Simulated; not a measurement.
# GeHgAg2Se4, a composed functional: a self-consistent calculation at fixed positions

Program: an electronic-structure code (development build), plane waves with its own PAW datasets. The cell is a known structure type with other elements put in, at an estimated volume. It was generated, and needn't be a real material.

## Input

Lengths are in Å, energies in eV and positions fractional. Keys for the starting density, mixing and convergence are left out.

```yaml
crystal:
  lattice:
    - [-3.441782, 3.541748, 4.024515]
    - [3.441782, -3.541748, 4.024515]
    - [3.441782, 3.541748, -4.024515]
  atoms:
    - { symbol: Ge, position: [0.5, 0.5, 0.0] }
    - { symbol: Hg, position: [0.0, 0.0, 0.0] }
    - { symbol: Ag, position: [0.7092, 0.2092, 0.5] }
    - { symbol: Ag, position: [0.2908, 0.7908, 0.5] }
    - { symbol: Se, position: [0.85125, 0.85325, 0.384] }
    - { symbol: Se, position: [0.46925, 0.46725, 0.616] }
    - { symbol: Se, position: [0.14875, 0.53275, 0.002] }
    - { symbol: Se, position: [0.53075, 0.14675, 0.998] }
kpoints:
  mp_grid: { grid: [2, 2, 2], shift: [0, 0, 0] }
magnetization:
  spin_polarized: false
scf:
  occupations: { method: fermi_dirac }
hamiltonian:
  pseudopotentials: { kind: paw }
  xc:
    exchange: pbe
    correlation: pbe
    exx: { coeff: 0.325, omega: 0.125 }
basis:
  ecutwfc: 420
```

## Result

The hybrid ran on the mesh above. Its free energy and density were then corrected to a 4×4×4 mesh, by adding the change that a PBE run showed between the two meshes.

- Free energy: -55188.1219 eV per cell, -6898.5152 eV per atom (its zero depends on the PAW datasets)
- Valence electrons: 136
- k-points at the start of the run: 5
- Spin: not polarised

Electrons near each atom are the smooth valence density's integral over a sphere (radii in Å: Ge 1.40, Hg 1.40, Ag 1.40, Se 1.40). The spheres may overlap, only waves up to 11 Å⁻¹ are summed, and the values aren't ionic charges.

| Atom | Electrons |
|---|---|
| Ge 1 | 13.35 |
| Hg 2 | 18.29 |
| Ag 3 | 18.06 |
| Ag 4 | 18.06 |
| Se 5 | 15.08 |
| Se 6 | 15.08 |
| Se 7 | 15.08 |
| Se 8 | 15.08 |

Long-wave Fourier components of the smooth valence density, as its integral over the cell times exp(-iG·r), in electrons:

| h k l | d, Å | Re | Im |
|---|---|---|---|
| 0 1 -1 | 5.318 | -14.3 | 0.00 |
| 1 0 0 | 5.318 | -14.3 | 0.00 |
| 0 1 0 | 5.231 | 2.77 | 0.00 |
| 1 0 -1 | 5.231 | 2.77 | 0.00 |
| 0 0 1 | 4.937 | 2.96 | 0.00 |
| 1 -1 0 | 4.937 | 2.96 | 0.00 |
| 1 1 -1 | 4.024 | -21.7 | 0.00 |
| 1 -1 1 | 3.542 | 17.3 | 0.00 |
| 1 -1 -1 | 3.442 | 16.1 | 0.00 |
| 0 2 -1 | 3.119 | 42.9 | -35.2 |
| 1 1 0 | 3.119 | 42.9 | 35.2 |
| 1 1 -2 | 3.119 | 42.9 | 35.2 |
| 2 0 -1 | 3.119 | 42.9 | -35.2 |
| 1 0 1 | 2.933 | 15.0 | -23.0 |

This state isn't known to be the ground state.
